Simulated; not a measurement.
# TiNi, PBE: a self-consistent calculation at fixed positions

Program: an electronic-structure code (development build), plane waves with its own PAW datasets. The cell is disordered. It was generated, and needn't be a real material.

## Input

Lengths are in Å, energies in eV and positions fractional. Keys for the starting density, mixing and convergence are left out.

```yaml
crystal:
  lattice:
    - [2.714014, 0.787776, 0.405323]
    - [-0.320121, 2.858105, 0.047163]
    - [-0.666632, 0.042978, 3.333363]
  atoms:
    - { symbol: Ti, position: [0.742602, 0.683458, 0.05132] }
    - { symbol: Ni, position: [0.365191, 0.235386, 0.525542] }
kpoints:
  mp_grid: { grid: [6, 6, 5], shift: [0.5, 0.5, 0.0] }
magnetization:
  spin_polarized: false
scf:
  occupations: { method: fermi_dirac }
  lower_state_search: "off"
hamiltonian:
  pseudopotentials: { kind: paw }
  xc: pbe
basis:
  ecutwfc: 420
```

## Result

- Free energy: -8339.7591 eV per cell, -4169.8796 eV per atom (its zero depends on the PAW datasets)
- Energy extrapolated to zero smearing: -8339.7096 eV per cell
- Valence electrons: 30
- k-points at the start of the run: 90
- Spin: not polarised

Electrons near each atom are the smooth valence density's integral over a sphere (radii in Å: Ti 1.40, Ni 1.38). The spheres may overlap, only waves up to 11 Å⁻¹ are summed, and the values aren't ionic charges.

| Atom | Electrons |
|---|---|
| Ti 1 | 11.16 |
| Ni 2 | 17.87 |

Long-wave Fourier components of the smooth valence density, as its integral over the cell times exp(-iG·r), in electrons:

| h k l | d, Å | Re | Im |
|---|---|---|---|
| 0 0 1 | 3.390 | -6.61 | -0.26 |
| 0 1 0 | 2.829 | -1.62 | -6.84 |
| 1 0 0 | 2.809 | -9.09 | -2.99 |
| 0 1 1 | 2.238 | 0.24 | 16.8 |
| 1 0 -1 | 2.222 | 4.08 | 14.6 |
| 1 1 0 | 2.192 | -13.8 | 4.24 |
| 0 1 -1 | 2.112 | -6.19 | 14.3 |
| 1 0 1 | 2.109 | 9.80 | 11.8 |
| 1 1 1 | 1.845 | 2.51 | -7.50 |
| 1 -1 0 | 1.840 | 10.6 | -8.62 |
| 1 1 -1 | 1.838 | 5.53 | -7.43 |
| 0 0 2 | 1.695 | 11.5 | -5.09 |
| 1 -1 -1 | 1.669 | -3.26 | 5.16 |
| 1 -1 1 | 1.570 | -2.04 | 4.68 |

This state isn't known to be the ground state.
